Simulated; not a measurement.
# Pd2Ge4P4, r2SCAN: a self-consistent calculation at fixed positions

Program: an electronic-structure code (development build), plane waves with its own PAW datasets. The cell is a known structure type with other elements put in, then strained and with its atoms displaced. It was generated, and needn't be a real material.

## Input

Lengths are in Å, energies in eV and positions fractional. Keys for the starting density, mixing and convergence are left out.

```yaml
crystal:
  lattice:
    - [1.897846, 3.357908, 0.076372]
    - [-1.743594, 3.268851, 0.119351]
    - [-0.186021, 0.48909, 15.499905]
  atoms:
    - { symbol: Pd, position: [0.03053, 0.956026, 0.48943] }
    - { symbol: Pd, position: [0.962721, 0.014797, 0.002063] }
    - { symbol: Ge, position: [0.720577, 0.702318, 0.32476] }
    - { symbol: Ge, position: [0.298195, 0.290854, 0.842304] }
    - { symbol: Ge, position: [0.824106, 0.565579, 0.154838] }
    - { symbol: Ge, position: [0.347241, 0.352179, 0.662315] }
    - { symbol: P, position: [0.334977, 0.355196, 0.3988] }
    - { symbol: P, position: [0.662178, 0.599969, 0.889681] }
    - { symbol: P, position: [0.34397, 0.277225, 0.106201] }
    - { symbol: P, position: [0.709123, 0.687373, 0.597884] }
kpoints:
  mp_grid: { grid: [6, 6, 2], shift: [0.0, 0.5, 0.0] }
magnetization:
  spin_polarized: false
scf:
  occupations: { method: fermi_dirac, width: 0.0206 }
  lower_state_search: "off"
hamiltonian:
  pseudopotentials: { kind: paw }
  xc: r2scan
basis:
  ecutwfc: 500
```

## Result

- Free energy: -34216.0661 eV per cell, -3421.6066 eV per atom (its zero depends on the PAW datasets)
- Energy extrapolated to zero smearing: -34216.0634 eV per cell
- Valence electrons: 112
- k-points at the start of the run: 36
- Spin: not polarised

Electrons near each atom are the smooth valence density's integral over a sphere (radii in Å: Pd 1.40, Ge 1.40, P 1.39). The spheres may overlap, only waves up to 11 Å⁻¹ are summed, and the values aren't ionic charges.

| Atom | Electrons |
|---|---|
| Pd 1 | 17.31 |
| Pd 2 | 17.27 |
| Ge 3 | 12.98 |
| Ge 4 | 13.24 |
| Ge 5 | 13.56 |
| Ge 6 | 13.02 |
| P 7 | 4.73 |
| P 8 | 4.88 |
| P 9 | 5.28 |
| P 10 | 4.68 |

Long-wave Fourier components of the smooth valence density, as its integral over the cell times exp(-iG·r), in electrons:

| h k l | d, Å | Re | Im |
|---|---|---|---|
| 0 0 1 | 15.475 | 1.56 | -1.81 |
| 0 0 2 | 7.737 | 14.3 | 0.58 |
| 0 0 3 | 5.158 | -0.47 | -1.49 |
| 0 0 4 | 3.869 | -7.25 | 0.35 |
| 1 1 0 | 3.306 | -8.00 | 6.67 |
| 1 1 1 | 3.274 | -20.7 | -0.07 |
| 1 0 0 | 3.255 | 14.2 | 1.79 |
| 1 1 -1 | 3.193 | 15.1 | -7.70 |
| 1 0 1 | 3.190 | 30.7 | -5.46 |
| 1 0 -1 | 3.180 | -22.3 | 14.6 |
| 0 1 0 | 3.123 | -0.79 | -2.43 |
| 1 1 2 | 3.110 | 37.0 | -0.11 |
| 0 0 5 | 3.095 | -6.05 | -6.64 |
| 0 1 1 | 3.092 | 21.1 | -6.90 |

This state isn't known to be the ground state.
